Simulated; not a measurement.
# Os4S8, r2SCAN: a self-consistent calculation at fixed positions

Program: an electronic-structure code (development build), plane waves with its own PAW datasets. The cell matches entry 9015736 of the Crystallography Open Database, at 1.008 times its volume per atom.

## Input

Lengths are in Å, energies in eV and positions fractional. Keys for the starting density, mixing and convergence are left out.

```yaml
crystal:
  lattice:
    - [5.65472275, 0.0, 0.0]
    - [0.0, 5.65472275, 0.0]
    - [0.0, 0.0, 5.65472275]
  atoms:
    - { symbol: Os, position: [0.0, 0.0, 0.0] }
    - { symbol: Os, position: [0.5, 0.0, 0.5] }
    - { symbol: Os, position: [0.5, 0.5, 0.0] }
    - { symbol: Os, position: [0.0, 0.5, 0.5] }
    - { symbol: S, position: [0.625, 0.625, 0.625] }
    - { symbol: S, position: [0.875, 0.375, 0.125] }
    - { symbol: S, position: [0.125, 0.875, 0.375] }
    - { symbol: S, position: [0.375, 0.125, 0.875] }
    - { symbol: S, position: [0.375, 0.375, 0.375] }
    - { symbol: S, position: [0.125, 0.625, 0.875] }
    - { symbol: S, position: [0.875, 0.125, 0.625] }
    - { symbol: S, position: [0.625, 0.875, 0.125] }
kpoints:
  mp_grid: { grid: [3, 3, 3], shift: [0.5, 0.5, 0.5] }
magnetization:
  spin_polarized: false
scf:
  occupations: { method: fermi_dirac }
  lower_state_search: "off"
hamiltonian:
  pseudopotentials: { kind: paw }
  xc: r2scan
basis:
  ecutwfc: 500
```

## Result

- Free energy: -52842.6540 eV per cell, -4403.5545 eV per atom (its zero depends on the PAW datasets)
- Energy extrapolated to zero smearing: -52842.6384 eV per cell
- Valence electrons: 112
- k-points at the start of the run: 4
- Spin: not polarised

Electrons near each atom are the smooth valence density's integral over a sphere (radii in Å: Os 1.40, S 1.32). The spheres may overlap, only waves up to 11 Å⁻¹ are summed, and the values aren't ionic charges.

| Atom | Electrons |
|---|---|
| Os 1 | 15.29 |
| Os 2 | 15.29 |
| Os 3 | 15.29 |
| Os 4 | 15.29 |
| S 5 | 5.65 |
| S 6 | 5.65 |
| S 7 | 5.65 |
| S 8 | 5.65 |
| S 9 | 5.65 |
| S 10 | 5.65 |
| S 11 | 5.65 |
| S 12 | 5.65 |

Long-wave Fourier components of the smooth valence density, as its integral over the cell times exp(-iG·r), in electrons:

| h k l | d, Å | Re | Im |
|---|---|---|---|
| 1 1 1 | 3.265 | 31.2 | 0.00 |
| 1 1 -1 | 3.265 | 31.2 | 0.00 |
| 1 -1 1 | 3.265 | 31.2 | 0.00 |
| 1 -1 -1 | 3.265 | 31.2 | 0.00 |
| 0 0 2 | 2.827 | 34.2 | 0.00 |
| 0 2 0 | 2.827 | 34.2 | 0.00 |
| 2 0 0 | 2.827 | 34.2 | 0.00 |
| 0 2 1 | 2.529 | 10.0 | 0.00 |
| 0 2 -1 | 2.529 | -10.0 | 0.00 |
| 1 0 2 | 2.529 | 10.0 | 0.00 |
| 1 0 -2 | 2.529 | -10.0 | 0.00 |
| 2 1 0 | 2.529 | 10.0 | 0.00 |
| 2 -1 0 | 2.529 | -10.0 | 0.00 |
| 1 1 2 | 2.308 | -5.66 | 0.00 |

This state isn't known to be the ground state.
